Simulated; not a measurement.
# Y2S4Ni2, r2SCAN: a self-consistent calculation at fixed positions

Program: an electronic-structure code (development build), plane waves with its own PAW datasets. The cell is a known structure type with other elements put in, then strained and with its atoms displaced. It was generated, and needn't be a real material.

## Input

Lengths are in Å, energies in eV and positions fractional. Keys for the starting density, mixing and convergence are left out.

```yaml
crystal:
  lattice:
    - [1.845971, 3.496371, 0.048511]
    - [-2.055464, 3.617323, -0.01052]
    - [0.190217, 0.07068, 13.090254]
  atoms:
    - { symbol: "Y", position: [0.002584, 0.975095, 0.012547], spin: 0.0 }
    - { symbol: "Y", position: [0.953632, 0.018566, 0.504897], spin: 0.0 }
    - { symbol: S, position: [0.319239, 0.346871, 0.086042], spin: 0.0 }
    - { symbol: S, position: [0.749593, 0.655859, 0.580818], spin: 0.0 }
    - { symbol: S, position: [0.341355, 0.308498, 0.40905], spin: 0.0 }
    - { symbol: S, position: [0.661318, 0.649079, 0.907891], spin: 0.0 }
    - { symbol: Ni, position: [0.320909, 0.307535, 0.236168], spin: 2.0 }
    - { symbol: Ni, position: [0.671925, 0.654144, 0.748912], spin: 2.0 }
kpoints:
  mp_grid: { grid: [5, 5, 2], shift: [0.0, 0.5, 0.5] }
magnetization:
  spin_polarized: true
scf:
  occupations: { method: methfessel_paxton, width: 0.113 }
hamiltonian:
  pseudopotentials: { kind: paw }
  xc: r2scan
basis:
  ecutwfc: 500
```

## Result

- Free energy: -23040.7536 eV per cell, -2880.0942 eV per atom (its zero depends on the PAW datasets)
- Energy extrapolated to zero smearing: -23040.7538 eV per cell
- Valence electrons: 82
- k-points at the start of the run: 25
- Spin: collinear
- Total spin moment of the cell: about 2.0 μB

Electrons near each atom are the smooth valence density's integral over a sphere (radii in Å: Y 1.40, S 1.32, Ni 1.38). The spheres may overlap, only waves up to 11 Å⁻¹ are summed, and the values aren't ionic charges. The spin moments are the program's own, from other spheres that don't overlap.

| Atom | Electrons | Spin moment, μB |
|---|---|---|
| Y 1 | 9.12 | 0.00 |
| Y 2 | 9.22 | 0.00 |
| S 3 | 5.95 | 0.01 |
| S 4 | 5.74 | 0.00 |
| S 5 | 5.59 | 0.01 |
| S 6 | 5.64 | 0.00 |
| Ni 7 | 17.62 | 0.88 |
| Ni 8 | 17.46 | 1.01 |

Long-wave Fourier components of the smooth valence density, as its integral over the cell times exp(-iG·r), in electrons:

| h k l | d, Å | Re | Im |
|---|---|---|---|
| 0 0 1 | 13.085 | 1.26 | -0.57 |
| 0 0 2 | 6.543 | -6.07 | -4.52 |
| 0 0 3 | 4.362 | -4.41 | -1.50 |
| 1 1 0 | 3.552 | -12.4 | 0.21 |
| 0 1 0 | 3.506 | -8.20 | -1.75 |
| 1 1 1 | 3.438 | 29.4 | 2.92 |
| 1 1 -1 | 3.417 | -27.7 | -2.81 |
| 0 1 -1 | 3.405 | 29.7 | 4.14 |
| 0 1 1 | 3.369 | -31.7 | -3.22 |
| 1 0 0 | 3.331 | -6.17 | 1.62 |
| 0 0 4 | 3.271 | 31.3 | 1.97 |
| 1 0 1 | 3.253 | -32.1 | -3.86 |
| 1 0 -1 | 3.204 | 29.1 | -3.54 |
| 1 1 2 | 3.137 | 26.5 | 5.78 |

This state isn't known to be the ground state.
